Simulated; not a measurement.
# Yb2Pd2K2O6, PBE: a self-consistent calculation at fixed positions

Program: an electronic-structure code (development build), plane waves with its own PAW datasets. The cell is a known structure type with other elements put in, then strained and with its atoms displaced. It was generated, and needn't be a real material.

## Input

Lengths are in Å, energies in eV and positions fractional. Keys for the starting density, mixing and convergence are left out.

```yaml
crystal:
  lattice:
    - [-0.007538, 3.774543, -0.000746]
    - [6.34895, -1.899843, 0.010676]
    - [1.791045, -0.002222, -6.816381]
  atoms:
    - { symbol: Yb, position: [0.628468, 0.29241, 0.923341] }
    - { symbol: Yb, position: [0.343461, 0.703437, 0.078759] }
    - { symbol: Pd, position: [0.998953, 0.015423, 0.224819] }
    - { symbol: Pd, position: [0.966611, 0.977296, 0.789666] }
    - { symbol: K, position: [0.345569, 0.713022, 0.565534] }
    - { symbol: K, position: [0.637711, 0.28132, 0.442978] }
    - { symbol: O, position: [0.834194, 0.663346, 0.862856] }
    - { symbol: O, position: [0.16937, 0.34005, 0.12676] }
    - { symbol: O, position: [0.490109, 0.990706, 0.803495] }
    - { symbol: O, position: [0.495106, 0.008842, 0.199549] }
    - { symbol: O, position: [0.14778, 0.304114, 0.728924] }
    - { symbol: O, position: [0.833633, 0.690439, 0.278013] }
kpoints:
  mp_grid: { grid: [5, 3, 3], shift: [0.5, 0.5, 0.0] }
magnetization:
  spin_polarized: false
scf:
  occupations: { method: fermi_dirac }
  lower_state_search: "off"
hamiltonian:
  pseudopotentials: { kind: paw }
  xc: pbe
basis:
  ecutwfc: 420
```

## Result

- Free energy: -48021.0059 eV per cell, -4001.7505 eV per atom (its zero depends on the PAW datasets)
- Energy extrapolated to zero smearing: -48020.7446 eV per cell
- Valence electrons: 138
- k-points at the start of the run: 23
- Spin: not polarised

Electrons near each atom are the smooth valence density's integral over a sphere (radii in Å: Yb 1.40, Pd 1.40, K 1.40, O 0.95). The spheres may overlap, only waves up to 11 Å⁻¹ are summed, and the values aren't ionic charges.

| Atom | Electrons |
|---|---|
| Yb 1 | 22.19 |
| Yb 2 | 22.18 |
| Pd 3 | 18.04 |
| Pd 4 | 18.17 |
| K 5 | 7.95 |
| K 6 | 7.95 |
| O 7 | 5.70 |
| O 8 | 5.68 |
| O 9 | 5.86 |
| O 10 | 5.84 |
| O 11 | 5.67 |
| O 12 | 5.66 |

Long-wave Fourier components of the smooth valence density, as its integral over the cell times exp(-iG·r), in electrons:

| h k l | d, Å | Re | Im |
|---|---|---|---|
| 0 0 1 | 6.819 | 40.4 | 0.08 |
| 0 1 0 | 6.139 | 17.9 | 0.52 |
| 0 1 1 | 5.273 | 11.6 | -0.31 |
| 0 1 -1 | 4.079 | -12.9 | -0.03 |
| 1 -1 0 | 3.612 | -1.50 | 0.20 |
| 1 0 0 | 3.604 | -3.13 | 0.25 |
| 0 0 2 | 3.410 | -12.9 | 1.89 |
| 0 1 2 | 3.363 | -10.6 | 1.14 |
| 1 -1 -1 | 3.294 | -15.5 | -0.93 |
| 1 0 1 | 3.289 | -18.4 | -2.10 |
| 0 2 1 | 3.108 | -23.4 | -0.59 |
| 1 -1 1 | 3.099 | 1.60 | -0.06 |
| 1 0 -1 | 3.093 | 1.06 | -0.53 |
| 0 2 0 | 3.070 | -16.7 | -0.15 |

This state isn't known to be the ground state.
